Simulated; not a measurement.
# TiBa7F16, r2SCAN: a self-consistent calculation at fixed positions

Program: an electronic-structure code (development build), plane waves with its own PAW datasets. The cell is a crystal's, with a point defect. It was generated, and needn't be a real material.

## Input

Lengths are in Å, energies in eV and positions fractional. Keys for the starting density, mixing and convergence are left out.

```yaml
crystal:
  lattice:
    - [0.0, 6.16975476, 6.16975476]
    - [6.16975476, 0.0, 6.16975476]
    - [6.16975476, 6.16975476, 0.0]
  atoms:
    - { symbol: Ti, position: [0.0, 0.0, 0.0], spin: 1.0 }
    - { symbol: Ba, position: [0.0, 0.0, 0.5] }
    - { symbol: Ba, position: [0.0, 0.5, 0.0] }
    - { symbol: Ba, position: [0.0, 0.5, 0.5] }
    - { symbol: Ba, position: [0.5, 0.0, 0.0] }
    - { symbol: Ba, position: [0.5, 0.0, 0.5] }
    - { symbol: Ba, position: [0.5, 0.5, 0.0] }
    - { symbol: Ba, position: [0.5, 0.5, 0.5] }
    - { symbol: F, position: [0.125, 0.125, 0.125] }
    - { symbol: F, position: [0.125, 0.125, 0.625] }
    - { symbol: F, position: [0.125, 0.625, 0.125] }
    - { symbol: F, position: [0.125, 0.625, 0.625] }
    - { symbol: F, position: [0.625, 0.125, 0.125] }
    - { symbol: F, position: [0.625, 0.125, 0.625] }
    - { symbol: F, position: [0.625, 0.625, 0.125] }
    - { symbol: F, position: [0.625, 0.625, 0.625] }
    - { symbol: F, position: [0.375, 0.375, 0.375] }
    - { symbol: F, position: [0.375, 0.375, 0.875] }
    - { symbol: F, position: [0.375, 0.875, 0.375] }
    - { symbol: F, position: [0.375, 0.875, 0.875] }
    - { symbol: F, position: [0.875, 0.375, 0.375] }
    - { symbol: F, position: [0.875, 0.375, 0.875] }
    - { symbol: F, position: [0.875, 0.875, 0.375] }
    - { symbol: F, position: [0.875, 0.875, 0.875] }
kpoints:
  mp_grid: { grid: [3, 3, 3], shift: [0.0, 0.0, 0.0] }
magnetization:
  spin_polarized: true
scf:
  occupations: { method: fermi_dirac, width: 0.0291 }
hamiltonian:
  pseudopotentials: { kind: paw }
  xc: r2scan
basis:
  ecutwfc: 500
total_charge: 1
```

## Result

- Free energy: -57264.5906 eV per cell, -2386.0246 eV per atom (its zero depends on the PAW datasets)
- Energy extrapolated to zero smearing: -57264.5906 eV per cell
- Valence electrons: 193
- k-points at the start of the run: 14 (the crystal's symmetry wasn't imposed)
- Spin: collinear
- Total spin moment of the cell: about 1.0 μB

Electrons near each atom are the smooth valence density's integral over a sphere (radii in Å: Ti 1.40, Ba 1.40, F 0.96). The spheres may overlap, only waves up to 11 Å⁻¹ are summed, and the values aren't ionic charges. The spin moments are the program's own, from other spheres that don't overlap.

| Atom | Electrons | Spin moment, μB |
|---|---|---|
| Ti 1 | 9.78 | 1.01 |
| Ba 2 | 7.34 | 0.00 |
| Ba 3 | 7.34 | 0.00 |
| Ba 4 | 7.34 | 0.00 |
| Ba 5 | 7.34 | 0.00 |
| Ba 6 | 7.34 | 0.00 |
| Ba 7 | 7.34 | 0.00 |
| Ba 8 | 7.35 | 0.00 |
| F 9 | 6.68 | -0.02 |
| F 10 | 6.68 | -0.02 |
| F 11 | 6.68 | -0.02 |
| F 12 | 6.73 | 0.00 |
| F 13 | 6.68 | -0.02 |
| F 14 | 6.73 | 0.00 |
| F 15 | 6.73 | 0.00 |
| F 16 | 6.73 | 0.00 |
| F 17 | 6.73 | 0.00 |
| F 18 | 6.73 | 0.00 |
| F 19 | 6.73 | 0.00 |
| F 20 | 6.68 | -0.02 |
| F 21 | 6.73 | 0.00 |
| F 22 | 6.68 | -0.02 |
| F 23 | 6.68 | -0.02 |
| F 24 | 6.68 | -0.02 |

Long-wave Fourier components of the smooth valence density, as its integral over the cell times exp(-iG·r), in electrons:

| h k l | d, Å | Re | Im |
|---|---|---|---|
| 0 0 1 | 7.124 | 2.23 | 0.00 |
| 0 1 0 | 7.124 | 2.23 | 0.00 |
| 1 0 0 | 7.124 | 2.23 | 0.00 |
| 1 1 1 | 7.124 | 2.23 | 0.00 |
| 0 1 1 | 6.170 | 2.54 | 0.00 |
| 1 0 1 | 6.170 | 2.54 | 0.00 |
| 1 1 0 | 6.170 | 2.58 | 0.00 |
| 0 1 -1 | 4.363 | 2.91 | 0.00 |
| 1 0 -1 | 4.363 | 2.91 | 0.00 |
| 1 1 2 | 4.363 | 2.85 | 0.00 |
| 1 2 1 | 4.363 | 2.91 | 0.00 |
| 1 -1 0 | 4.363 | 2.85 | 0.00 |
| 2 1 1 | 4.363 | 2.91 | 0.00 |
| 0 1 2 | 3.720 | 3.28 | 0.00 |

This state isn't known to be the ground state.
